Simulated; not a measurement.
# As2KRh2, a composed functional: a self-consistent calculation at fixed positions

Program: an electronic-structure code (development build), plane waves with its own PAW datasets. The cell is a known structure type with other elements put in, at an estimated volume. It was generated, and needn't be a real material.

## Input

Lengths are in Å, energies in eV and positions fractional. Keys for the starting density, mixing and convergence are left out.

```yaml
crystal:
  lattice:
    - [4.30224413, 0.0, 0.0]
    - [-2.15112207, 3.72585512, 0.0]
    - [0.0, 0.0, 7.24621098]
  atoms:
    - { symbol: As, position: [0.3333, 0.6667, 0.2583] }
    - { symbol: As, position: [0.6667, 0.3333, 0.7417] }
    - { symbol: K, position: [0.0, 0.0, 0.0] }
    - { symbol: Rh, position: [0.3333, 0.6667, 0.6303] }
    - { symbol: Rh, position: [0.6667, 0.3333, 0.3697] }
kpoints:
  mp_grid: { grid: [5, 5, 3], shift: [0.0, 0.0, 0.5] }
magnetization:
  spin_polarized: false
scf:
  occupations: { method: cold, width: 0.0114 }
  lower_state_search: "off"
hamiltonian:
  pseudopotentials: { kind: paw }
  xc: { exchange: { pbe: 0.25, rpbe: 0.75 }, correlation: pbe }
basis:
  ecutwfc: 420
```

## Result

- Free energy: -24079.8760 eV per cell, -4815.9752 eV per atom (its zero depends on the PAW datasets)
- Energy extrapolated to zero smearing: -24079.8760 eV per cell
- Valence electrons: 73
- k-points at the start of the run: 24
- Spin: not polarised

Electrons near each atom are the smooth valence density's integral over a sphere (radii in Å: As 1.40, K 1.40, Rh 1.40). The spheres may overlap, only waves up to 11 Å⁻¹ are summed, and the values aren't ionic charges.

| Atom | Electrons |
|---|---|
| As 1 | 13.99 |
| As 2 | 13.99 |
| K 3 | 7.94 |
| Rh 4 | 16.02 |
| Rh 5 | 16.02 |

Long-wave Fourier components of the smooth valence density, as its integral over the cell times exp(-iG·r), in electrons:

| h k l | d, Å | Re | Im |
|---|---|---|---|
| 0 0 1 | 7.246 | -14.8 | 0.00 |
| 0 1 0 | 3.726 | -17.8 | 0.00 |
| 1 0 0 | 3.726 | -17.8 | 0.00 |
| 1 -1 0 | 3.726 | -17.8 | 0.00 |
| 0 0 2 | 3.623 | -18.1 | 0.00 |
| 0 1 1 | 3.313 | 17.7 | 0.00 |
| 0 1 -1 | 3.313 | 10.1 | 0.00 |
| 1 0 1 | 3.313 | 10.1 | 0.00 |
| 1 0 -1 | 3.313 | 17.7 | 0.00 |
| 1 -1 1 | 3.313 | 17.7 | 0.00 |
| 1 -1 -1 | 3.313 | 10.1 | 0.00 |
| 0 1 2 | 2.598 | 28.5 | 0.00 |
| 0 1 -2 | 2.598 | -0.52 | 0.00 |
| 1 0 2 | 2.598 | -0.52 | 0.00 |

This state isn't known to be the ground state.
